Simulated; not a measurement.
# Ba4Bi4Os2, a composed functional: a self-consistent calculation at fixed positions

Program: an electronic-structure code (development build), plane waves with its own PAW datasets. The cell is a known structure type with other elements put in, at an estimated volume. It was generated, and needn't be a real material.

## Input

Lengths are in Å, energies in eV and positions fractional. Keys for the starting density, mixing and convergence are left out.

```yaml
crystal:
  lattice:
    - [0.0, 0.0, 7.153191]
    - [7.227356, -3.67296, 3.576595]
    - [7.227356, 3.67296, -3.576595]
  atoms:
    - { symbol: Ba, position: [0.29327, 0.07086, 0.6574] }
    - { symbol: Ba, position: [0.70673, 0.92914, 0.3426] }
    - { symbol: Ba, position: [0.20673, 0.6574, 0.07086] }
    - { symbol: Ba, position: [0.79327, 0.3426, 0.92914] }
    - { symbol: Bi, position: [0.28871, 0.82502, 0.40244] }
    - { symbol: Bi, position: [0.71129, 0.17498, 0.59756] }
    - { symbol: Bi, position: [0.21129, 0.40244, 0.82502] }
    - { symbol: Bi, position: [0.78871, 0.59756, 0.17498] }
    - { symbol: Os, position: [0.25, 0.5, 0.5] }
    - { symbol: Os, position: [0.75, 0.5, 0.5] }
kpoints:
  mp_grid: { grid: [2, 2, 2], shift: [0, 0, 0] }
magnetization:
  spin_polarized: false
scf:
  occupations: { method: fermi_dirac }
hamiltonian:
  pseudopotentials: { kind: paw }
  xc:
    exchange: pbe
    correlation: pbe
    exx: [{ coeff: 0.364, omega: 0.51 }, { coeff: 0.094 }]
basis:
  ecutwfc: 420
```

## Result

The hybrid ran on the mesh above. Its free energy and density were then corrected to a 4×3×3 mesh, by adding the change that a PBE run showed between the two meshes.

- Free energy: -96200.0603 eV per cell, -9620.0060 eV per atom (its zero depends on the PAW datasets)
- Valence electrons: 132
- k-points at the start of the run: 5
- Spin: not polarised

Electrons near each atom are the smooth valence density's integral over a sphere (radii in Å: Ba 1.40, Bi 1.40, Os 1.40). The spheres may overlap, only waves up to 11 Å⁻¹ are summed, and the values aren't ionic charges.

| Atom | Electrons |
|---|---|
| Ba 1 | 7.35 |
| Ba 2 | 7.35 |
| Ba 3 | 7.35 |
| Ba 4 | 7.35 |
| Bi 5 | 12.93 |
| Bi 6 | 12.93 |
| Bi 7 | 12.93 |
| Bi 8 | 12.93 |
| Os 9 | 14.57 |
| Os 10 | 14.57 |

Long-wave Fourier components of the smooth valence density, as its integral over the cell times exp(-iG·r), in electrons:

| h k l | d, Å | Re | Im |
|---|---|---|---|
| 0 1 1 | 7.227 | 32.3 | 0.00 |
| 0 1 0 | 6.549 | -32.5 | 0.00 |
| 0 0 1 | 6.549 | -32.5 | 0.00 |
| 1 2 0 | 4.181 | 19.9 | 0.00 |
| 1 1 1 | 4.181 | -19.9 | 0.00 |
| 1 -1 -1 | 4.181 | 19.9 | 0.00 |
| 1 0 -2 | 4.181 | -19.9 | 0.00 |
| 0 2 1 | 4.029 | -22.0 | 0.00 |
| 0 1 2 | 4.029 | -22.0 | 0.00 |
| 0 1 -1 | 3.673 | -28.3 | 0.00 |
| 0 2 2 | 3.614 | -32.6 | 0.00 |
| 2 1 -1 | 3.577 | 34.2 | 0.00 |
| 0 2 0 | 3.274 | 17.0 | 0.00 |
| 0 0 2 | 3.274 | 17.0 | 0.00 |

This state isn't known to be the ground state.
